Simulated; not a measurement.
# SnF4, a composed functional: a self-consistent calculation at fixed positions

Program: an electronic-structure code (development build), plane waves with its own PAW datasets. The system is an isolated atom, molecule or cluster in a periodic box.

## Input

Lengths are in Å, energies in eV and positions fractional. Keys for the starting density, mixing and convergence are left out.

```yaml
crystal:
  lattice:
    - [11.543939, 0.0, 0.0]
    - [0.0, 11.598899, 0.0]
    - [0.0, 0.0, 11.611589]
  atoms:
    - { symbol: Sn, position: [0.514784913, 0.521224002, 0.493431934] }
    - { symbol: F, position: [0.597065908, 0.613188882, 0.386388409] }
    - { symbol: F, position: [0.38865273, 0.605742298, 0.549985654] }
    - { symbol: F, position: [0.61134727, 0.47914356, 0.613611591] }
    - { symbol: F, position: [0.458345512, 0.386811118, 0.418351281] }
kpoints:
  mp_grid: { grid: [1, 1, 1], shift: [0.0, 0.0, 0.0] }
magnetization:
  spin_polarized: false
scf:
  occupations: { method: fermi_dirac, width: 0.0421 }
  lower_state_search: "off"
hamiltonian:
  pseudopotentials: { kind: paw }
  xc: { exchange: pbe, correlation: lyp }
basis:
  ecutwfc: 420
```

## Result

- Free energy: -9257.3999 eV per cell, -1851.4800 eV per atom (its zero depends on the PAW datasets)
- Energy extrapolated to zero smearing: -9257.3999 eV per cell
- Valence electrons: 42
- k-points at the start of the run: 1
- Spin: not polarised

Electrons near each atom are the smooth valence density's integral over a sphere (radii in Å: Sn 1.40, F 0.96). The spheres may overlap, only waves up to 11 Å⁻¹ are summed, and the values aren't ionic charges.

| Atom | Electrons |
|---|---|
| Sn 1 | 13.04 |
| F 2 | 6.68 |
| F 3 | 6.69 |
| F 4 | 6.70 |
| F 5 | 6.67 |

Long-wave Fourier components of the smooth valence density, as its integral over the cell times exp(-iG·r), in electrons:

| h k l | d, Å | Re | Im |
|---|---|---|---|
| 0 0 1 | 11.612 | -36.1 | -1.82 |
| 0 1 0 | 11.599 | -35.7 | 5.11 |
| 1 0 0 | 11.544 | -36.0 | 3.38 |
| 0 1 1 | 8.206 | 30.9 | -4.15 |
| 0 1 -1 | 8.206 | 30.8 | -4.78 |
| 1 0 1 | 8.187 | 31.4 | 0.75 |
| 1 0 -1 | 8.187 | 30.9 | -4.08 |
| 1 1 0 | 8.182 | 30.1 | -7.17 |
| 1 -1 0 | 8.182 | 31.3 | -0.17 |
| 1 1 1 | 6.688 | -26.0 | 7.64 |
| 1 1 -1 | 6.688 | -27.3 | 2.76 |
| 1 -1 1 | 6.688 | -26.6 | -5.48 |
| 1 -1 -1 | 6.688 | -27.1 | 3.58 |
| 0 0 2 | 5.806 | 21.9 | 2.73 |

This state isn't known to be the ground state.
